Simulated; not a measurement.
# F6Rb2Cu, a composed functional: a self-consistent calculation at fixed positions

Program: an electronic-structure code (development build), plane waves with its own PAW datasets. The cell is a known structure type with other elements put in, at an estimated volume. It was generated, and needn't be a real material.

## Input

Lengths are in Å, energies in eV and positions fractional. Keys for the starting density, mixing and convergence are left out.

```yaml
crystal:
  lattice:
    - [-3.109374, 3.109374, 4.394327]
    - [3.109374, -3.109374, 4.394327]
    - [3.109374, 3.109374, -4.394327]
  atoms:
    - { symbol: F, position: [0.199, 0.199, 0.0] }
    - { symbol: F, position: [0.801, 0.801, 0.0] }
    - { symbol: F, position: [0.197, 0.197, 0.394] }
    - { symbol: F, position: [0.197, 0.803, 0.0] }
    - { symbol: F, position: [0.803, 0.803, 0.606] }
    - { symbol: F, position: [0.803, 0.197, 0.0] }
    - { symbol: Rb, position: [0.75, 0.25, 0.5] }
    - { symbol: Rb, position: [0.25, 0.75, 0.5] }
    - { symbol: Cu, position: [0.0, 0.0, 0.0] }
kpoints:
  mp_grid: { grid: [4, 4, 4], shift: [0.0, 0.0, 0.0] }
magnetization:
  spin_polarized: false
scf:
  occupations: { method: fermi_dirac }
  lower_state_search: "off"
hamiltonian:
  pseudopotentials: { kind: paw }
  xc: { exchange: b88, correlation: pbe }
basis:
  ecutwfc: 420
```

## Result

- Free energy: -18053.3113 eV per cell, -2005.9235 eV per atom (its zero depends on the PAW datasets)
- Energy extrapolated to zero smearing: -18053.2032 eV per cell
- Valence electrons: 79
- k-points at the start of the run: 13
- Spin: not polarised

Electrons near each atom are the smooth valence density's integral over a sphere (radii in Å: F 0.96, Rb 1.40, Cu 1.40). The spheres may overlap, only waves up to 11 Å⁻¹ are summed, and the values aren't ionic charges.

| Atom | Electrons |
|---|---|
| F 1 | 6.71 |
| F 2 | 6.71 |
| F 3 | 6.72 |
| F 4 | 6.72 |
| F 5 | 6.72 |
| F 6 | 6.72 |
| Rb 7 | 7.44 |
| Rb 8 | 7.44 |
| Cu 9 | 21.95 |

Long-wave Fourier components of the smooth valence density, as its integral over the cell times exp(-iG·r), in electrons:

| h k l | d, Å | Re | Im |
|---|---|---|---|
| 0 1 0 | 5.076 | 29.3 | 0.00 |
| 0 1 -1 | 5.076 | 29.3 | 0.00 |
| 1 0 0 | 5.076 | 29.3 | 0.00 |
| 1 0 -1 | 5.076 | 29.3 | 0.00 |
| 0 0 1 | 4.397 | 19.5 | 0.00 |
| 1 -1 0 | 4.397 | 19.5 | 0.00 |
| 1 1 -1 | 4.394 | 19.3 | 0.00 |
| 1 -1 1 | 3.109 | 16.7 | 0.00 |
| 1 -1 -1 | 3.109 | 16.7 | 0.00 |
| 0 2 -1 | 3.108 | 16.5 | 0.00 |
| 1 1 0 | 3.108 | 16.5 | 0.00 |
| 1 1 -2 | 3.108 | 16.5 | 0.00 |
| 2 0 -1 | 3.108 | 16.5 | 0.00 |
| 2 -1 0 | 2.651 | 11.3 | 0.00 |

This state isn't known to be the ground state.
